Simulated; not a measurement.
# Br6Au2Rb2, HSE06: a self-consistent calculation at fixed positions

Program: an electronic-structure code (development build), plane waves with its own PAW datasets. The cell is strained, with displaced atoms. It was generated, and needn't be a real material.

## Input

Lengths are in Å, energies in eV and positions fractional. Keys for the starting density, mixing and convergence are left out.

```yaml
crystal:
  lattice:
    - [0.240082, 7.492599, 0.041619]
    - [3.309278, -3.609719, 5.694304]
    - [5.070007, 3.89213, -5.207431]
  atoms:
    - { symbol: Br, position: [0.291499, 0.203451, 0.623762] }
    - { symbol: Br, position: [0.710074, 0.791357, 0.374285] }
    - { symbol: Au, position: [0.002101, 0.006514, 0.999441] }
    - { symbol: Rb, position: [0.765322, 0.273258, 0.742363] }
    - { symbol: Rb, position: [0.220104, 0.723812, 0.262006] }
    - { symbol: Au, position: [0.500606, 0.498377, 0.490132] }
    - { symbol: Br, position: [0.28086, 0.256335, 0.159981] }
    - { symbol: Br, position: [0.184781, 0.742866, 0.831151] }
    - { symbol: Br, position: [0.726096, 0.750684, 0.836241] }
    - { symbol: Br, position: [0.811544, 0.244729, 0.164684] }
kpoints:
  mp_grid: { grid: [2, 2, 2], shift: [0, 0, 0] }
magnetization:
  spin_polarized: false
scf:
  occupations: { method: fermi_dirac }
hamiltonian:
  pseudopotentials: { kind: paw }
  xc: hse06
basis:
  ecutwfc: 420
```

## Result

The hybrid ran on the mesh above. Its free energy and density were then corrected to a 3×3×3 mesh, by adding the change that a PBE run showed between the two meshes.

- Free energy: -49562.8972 eV per cell, -4956.2897 eV per atom (its zero depends on the PAW datasets)
- Valence electrons: 98
- k-points at the start of the run: 8
- Spin: not polarised

Electrons near each atom are the smooth valence density's integral over a sphere (radii in Å: Br 1.40, Au 1.40, Rb 1.40). The spheres may overlap, only waves up to 11 Å⁻¹ are summed, and the values aren't ionic charges.

| Atom | Electrons |
|---|---|
| Br 1 | 6.17 |
| Br 2 | 6.23 |
| Au 3 | 17.89 |
| Rb 4 | 7.44 |
| Rb 5 | 7.44 |
| Au 6 | 17.92 |
| Br 7 | 6.05 |
| Br 8 | 6.12 |
| Br 9 | 6.04 |
| Br 10 | 6.20 |

Long-wave Fourier components of the smooth valence density, as its integral over the cell times exp(-iG·r), in electrons:

| h k l | d, Å | Re | Im |
|---|---|---|---|
| 0 0 1 | 6.928 | 2.79 | -0.87 |
| 0 1 0 | 6.412 | 0.59 | -0.80 |
| 1 0 0 | 6.204 | 1.45 | 0.03 |
| 1 -1 1 | 6.172 | 0.99 | -0.14 |
| 1 0 1 | 5.765 | 29.3 | 0.74 |
| 0 1 -1 | 5.506 | 28.0 | -2.02 |
| 1 -1 0 | 5.398 | 28.7 | -0.21 |
| 0 1 1 | 4.176 | 29.3 | 0.24 |
| 1 -1 2 | 4.088 | 37.3 | 2.07 |
| 1 0 -1 | 3.967 | 36.0 | -0.68 |
| 1 1 0 | 3.884 | 29.2 | 0.55 |
| 1 -2 1 | 3.752 | 28.8 | 2.58 |
| 2 -1 1 | 3.740 | 30.3 | 1.51 |
| 1 0 2 | 3.631 | -9.28 | -1.61 |

This state isn't known to be the ground state.
